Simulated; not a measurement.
# Cu2O4Cs2, PBE +U: a self-consistent calculation at fixed positions

Program: an electronic-structure code (development build), plane waves with its own PAW datasets. The cell is a slab in vacuum. It was generated, and needn't be a real material.

## Input

Lengths are in Å, energies in eV and positions fractional. Keys for the starting density, mixing and convergence are left out.

```yaml
crystal:
  lattice:
    - [6.533564, 0.0, 0.0]
    - [-0.203605, 5.616389, 0.0]
    - [0.0, 0.0, 19.81854694]
  atoms:
    - { symbol: Cu, position: [0.11974, 0.796583, 0.50426511], spin: 1.0 }
    - { symbol: Cu, position: [0.134852, 0.275374, 0.50163098], spin: 1.0 }
    - { symbol: O, position: [0.96826, 0.012371, 0.52256086] }
    - { symbol: O, position: [0.323419, 0.479247, 0.48230809] }
    - { symbol: O, position: [0.289546, 0.010323, 0.47376812] }
    - { symbol: O, position: [0.968469, 0.497719, 0.52917668] }
    - { symbol: Cs, position: [0.598273, 0.760274, 0.57110882] }
    - { symbol: Cs, position: [0.661911, 0.263082, 0.42889118] }
kpoints:
  mp_grid: { grid: [3, 3, 1], shift: [0.0, 0.5, 0.0] }
magnetization:
  spin_polarized: true
scf:
  occupations: { method: fermi_dirac }
  lower_state_search: "off"
hamiltonian:
  pseudopotentials: { kind: paw }
  xc: pbe
  hubbard:
    projectors: all-electron-ortho-atomic
    sites: [{ species: Cu, l: d, u: 5.65, j: 0.64 }]
efield:
  axis: 3
  dipole_correction: true
  amplitude: 0.104
basis:
  ecutwfc: 420
```

## Result

- Free energy: -26854.6371 eV per cell, -3356.8296 eV per atom (its zero depends on the PAW datasets)
- Energy extrapolated to zero smearing: -26854.6329 eV per cell
- Valence electrons: 80
- k-points at the start of the run: 5
- Spin: collinear, with every site's spin moment under 0.01 μB

Electrons near each atom are the smooth valence density's integral over a sphere (radii in Å: Cu 1.40, O 0.95, Cs 1.40). The spheres may overlap, only waves up to 11 Å⁻¹ are summed, and the values aren't ionic charges.

| Atom | Electrons |
|---|---|
| Cu 1 | 20.07 |
| Cu 2 | 20.21 |
| O 3 | 5.74 |
| O 4 | 5.60 |
| O 5 | 5.63 |
| O 6 | 5.59 |
| Cs 7 | 6.69 |
| Cs 8 | 6.70 |

Long-wave Fourier components of the smooth valence density, as its integral over the cell times exp(-iG·r), in electrons:

| h k l | d, Å | Re | Im |
|---|---|---|---|
| 0 0 1 | 19.819 | -77.2 | 0.97 |
| 0 0 2 | 9.909 | 69.6 | -1.90 |
| 0 0 3 | 6.606 | -59.4 | 2.72 |
| 1 0 0 | 6.529 | 22.9 | -24.2 |
| 1 0 1 | 6.201 | -24.3 | 27.1 |
| 1 0 -1 | 6.201 | -22.9 | 22.9 |
| 0 1 0 | 5.616 | 2.06 | -2.15 |
| 1 0 2 | 5.452 | 26.9 | -31.2 |
| 1 0 -2 | 5.452 | 23.8 | -22.9 |
| 0 1 1 | 5.404 | -7.66 | 2.05 |
| 0 1 -1 | 5.404 | 3.54 | 2.19 |
| 0 0 4 | 4.955 | 49.1 | -3.39 |
| 0 1 2 | 4.886 | 11.6 | -1.84 |
| 0 1 -2 | 4.886 | -7.48 | -2.22 |

This state isn't known to be the ground state.
